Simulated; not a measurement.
# La2Se2O2, PBE0: a self-consistent calculation at fixed positions

Program: an electronic-structure code (development build), plane waves with its own PAW datasets. The cell is a known structure type with other elements put in, then strained and with its atoms displaced. It was generated, and needn't be a real material.

## Input

Lengths are in Å, energies in eV and positions fractional. Keys for the starting density, mixing and convergence are left out.

```yaml
crystal:
  lattice:
    - [2.228566, 3.867009, 0.029385]
    - [-2.241863, 3.874686, 0.031721]
    - [0.000547, -2.521896, 7.472283]
  atoms:
    - { symbol: La, position: [0.273954, 0.247374, 0.719683] }
    - { symbol: La, position: [0.830511, 0.696423, 0.299437] }
    - { symbol: Se, position: [0.354636, 0.375751, 0.088105] }
    - { symbol: Se, position: [0.681343, 0.605114, 0.903167] }
    - { symbol: O, position: [0.081766, 0.134421, 0.370524] }
    - { symbol: O, position: [0.876642, 0.849195, 0.630748] }
kpoints:
  mp_grid: { grid: [3, 3, 2], shift: [0, 0, 0] }
magnetization:
  spin_polarized: false
scf:
  occupations: { method: fermi_dirac }
hamiltonian:
  pseudopotentials: { kind: paw }
  xc: pbe0
basis:
  ecutwfc: 420
```

## Result

The hybrid ran on the mesh above. Its free energy and density were then corrected to a 5×5×3 mesh, by adding the change that a PBE run showed between the two meshes.

- Free energy: -24588.6906 eV per cell, -4098.1151 eV per atom (its zero depends on the PAW datasets)
- Valence electrons: 66
- k-points at the start of the run: 10
- Spin: not polarised

Electrons near each atom are the smooth valence density's integral over a sphere (radii in Å: La 1.40, Se 1.40, O 0.95). The spheres may overlap, only waves up to 11 Å⁻¹ are summed, and the values aren't ionic charges.

| Atom | Electrons |
|---|---|
| La 1 | 8.17 |
| La 2 | 8.18 |
| Se 3 | 15.11 |
| Se 4 | 15.12 |
| O 5 | 5.61 |
| O 6 | 5.60 |

Long-wave Fourier components of the smooth valence density, as its integral over the cell times exp(-iG·r), in electrons:

| h k l | d, Å | Re | Im |
|---|---|---|---|
| 0 0 1 | 7.492 | 12.5 | 0.99 |
| 0 1 0 | 3.826 | -13.9 | -1.11 |
| 1 0 0 | 3.814 | -2.61 | 1.94 |
| 1 1 -1 | 3.804 | -7.13 | 2.51 |
| 0 0 2 | 3.746 | -0.46 | 1.70 |
| 1 1 0 | 3.677 | -14.7 | 1.85 |
| 0 1 -1 | 3.655 | -14.6 | -2.40 |
| 1 0 -1 | 3.647 | -10.4 | 2.47 |
| 0 1 1 | 3.204 | -23.1 | -1.39 |
| 1 0 1 | 3.195 | -22.6 | -2.57 |
| 1 1 -2 | 3.164 | -23.3 | 0.28 |
| 1 1 1 | 2.956 | 3.74 | -1.85 |
| 0 1 -2 | 2.923 | 3.61 | 0.96 |
| 1 0 -2 | 2.921 | 8.86 | -3.34 |

This state isn't known to be the ground state.
